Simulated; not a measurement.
# LuAl, PBE: a self-consistent calculation at fixed positions

Program: an electronic-structure code (development build), plane waves with its own PAW datasets. The cell is a known structure type with other elements put in, at an estimated volume. It was generated, and needn't be a real material.

## Input

Lengths are in Å, energies in eV and positions fractional. Keys for the starting density, mixing and convergence are left out.

```yaml
crystal:
  lattice:
    - [3.619817, 0.0, 0.0]
    - [0.0, 3.619817, 0.0]
    - [0.0, 0.0, 3.619817]
  atoms:
    - { symbol: Lu, position: [0.0, 0.0, 0.0] }
    - { symbol: Al, position: [0.5, 0.5, 0.5] }
kpoints:
  mp_grid: { grid: [5, 5, 5], shift: [0.0, 0.0, 0.0] }
magnetization:
  spin_polarized: false
scf:
  occupations: { method: tetrahedron }
  lower_state_search: "off"
hamiltonian:
  pseudopotentials: { kind: paw }
  xc: pbe
basis:
  ecutwfc: 420
```

## Result

- Free energy: -15270.5332 eV per cell, -7635.2666 eV per atom (its zero depends on the PAW datasets)
- Valence electrons: 28
- k-points at the start of the run: 10
- Spin: not polarised

Electrons near each atom are the smooth valence density's integral over a sphere (radii in Å: Lu 1.40, Al 1.40). The spheres may overlap, only waves up to 11 Å⁻¹ are summed, and the values aren't ionic charges.

| Atom | Electrons |
|---|---|
| Lu 1 | 22.83 |
| Al 2 | 1.98 |

Long-wave Fourier components of the smooth valence density, as the integral over the cell of the density times exp(-iG·r), in electrons:

| h k l | d, Å | Re | Im |
|---|---|---|---|
| 0 0 1 | 3.620 | 17.9 | 0.00 |
| 0 1 0 | 3.620 | 17.9 | 0.00 |
| 1 0 0 | 3.620 | 17.9 | 0.00 |
| 0 1 1 | 2.560 | 15.6 | 0.00 |
| 0 1 -1 | 2.560 | 15.6 | 0.00 |
| 1 0 1 | 2.560 | 15.6 | 0.00 |
| 1 0 -1 | 2.560 | 15.6 | 0.00 |
| 1 1 0 | 2.560 | 15.6 | 0.00 |
| 1 -1 0 | 2.560 | 15.6 | 0.00 |
| 1 1 1 | 2.090 | 13.3 | 0.00 |
| 1 1 -1 | 2.090 | 13.3 | 0.00 |
| 1 -1 1 | 2.090 | 13.3 | 0.00 |
| 1 -1 -1 | 2.090 | 13.3 | 0.00 |
| 0 0 2 | 1.810 | 11.2 | 0.00 |

This state isn't known to be the ground state.
